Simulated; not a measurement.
# MoB2, a composed functional: a self-consistent calculation at fixed positions

Program: an electronic-structure code (development build), plane waves with its own PAW datasets. The cell matches entry 1009058 of the Crystallography Open Database, at 0.987 times its volume per atom.

## Input

Lengths are in Å, energies in eV and positions fractional. Keys for the starting density, mixing and convergence are left out.

```yaml
crystal:
  lattice:
    - [3.03650897, 0.0, 0.0]
    - [-1.51825448, 2.62969641, 0.0]
    - [0.0, 0.0, 3.0992303]
  atoms:
    - { symbol: Mo, position: [0.0, 0.0, 0.0] }
    - { symbol: B, position: [0.3333, 0.6667, 0.5] }
    - { symbol: B, position: [0.6666, 0.3333, 0.5] }
kpoints:
  mp_grid: { grid: [7, 7, 6], shift: [0.0, 0.0, 0.5] }
magnetization:
  spin_polarized: false
scf:
  occupations: { method: fermi_dirac }
  lower_state_search: "off"
hamiltonian:
  pseudopotentials: { kind: paw }
  xc: { exchange: { b88: 0.63, rpw86: 0.37 }, correlation: pbe }
basis:
  ecutwfc: 420
```

## Result

- Free energy: -5295.8892 eV per cell, -1765.2964 eV per atom (its zero depends on the PAW datasets)
- Energy extrapolated to zero smearing: -5295.8672 eV per cell
- Valence electrons: 20
- k-points at the start of the run: 48
- Spin: not polarised

Electrons near each atom are the smooth valence density's integral over a sphere (radii in Å: Mo 1.40, B 1.15). The spheres may overlap, only waves up to 11 Å⁻¹ are summed, and the values aren't ionic charges.

| Atom | Electrons |
|---|---|
| Mo 1 | 13.27 |
| B 2 | 3.62 |
| B 3 | 3.62 |

Long-wave Fourier components of the smooth valence density, as its integral over the cell times exp(-iG·r), in electrons:

| h k l | d, Å | Re | Im |
|---|---|---|---|
| 0 0 1 | 3.099 | 5.04 | 0.00 |
| 0 1 0 | 2.630 | 5.49 | 0.00 |
| 1 -1 0 | 2.630 | 5.49 | 0.00 |
| 1 0 0 | 2.630 | 5.49 | 0.00 |
| 0 1 1 | 2.005 | 4.93 | 0.00 |
| 0 1 -1 | 2.005 | 4.93 | 0.00 |
| 1 -1 1 | 2.005 | 4.93 | 0.00 |
| 1 -1 -1 | 2.005 | 4.93 | 0.00 |
| 1 0 1 | 2.005 | 4.93 | 0.00 |
| 1 0 -1 | 2.005 | 4.93 | 0.00 |
| 0 0 2 | 1.550 | 2.63 | 0.00 |
| 1 -2 0 | 1.518 | 2.38 | 0.00 |
| 1 1 0 | 1.518 | 2.38 | 0.00 |
| 2 -1 0 | 1.518 | 2.38 | 0.00 |

This state isn't known to be the ground state.
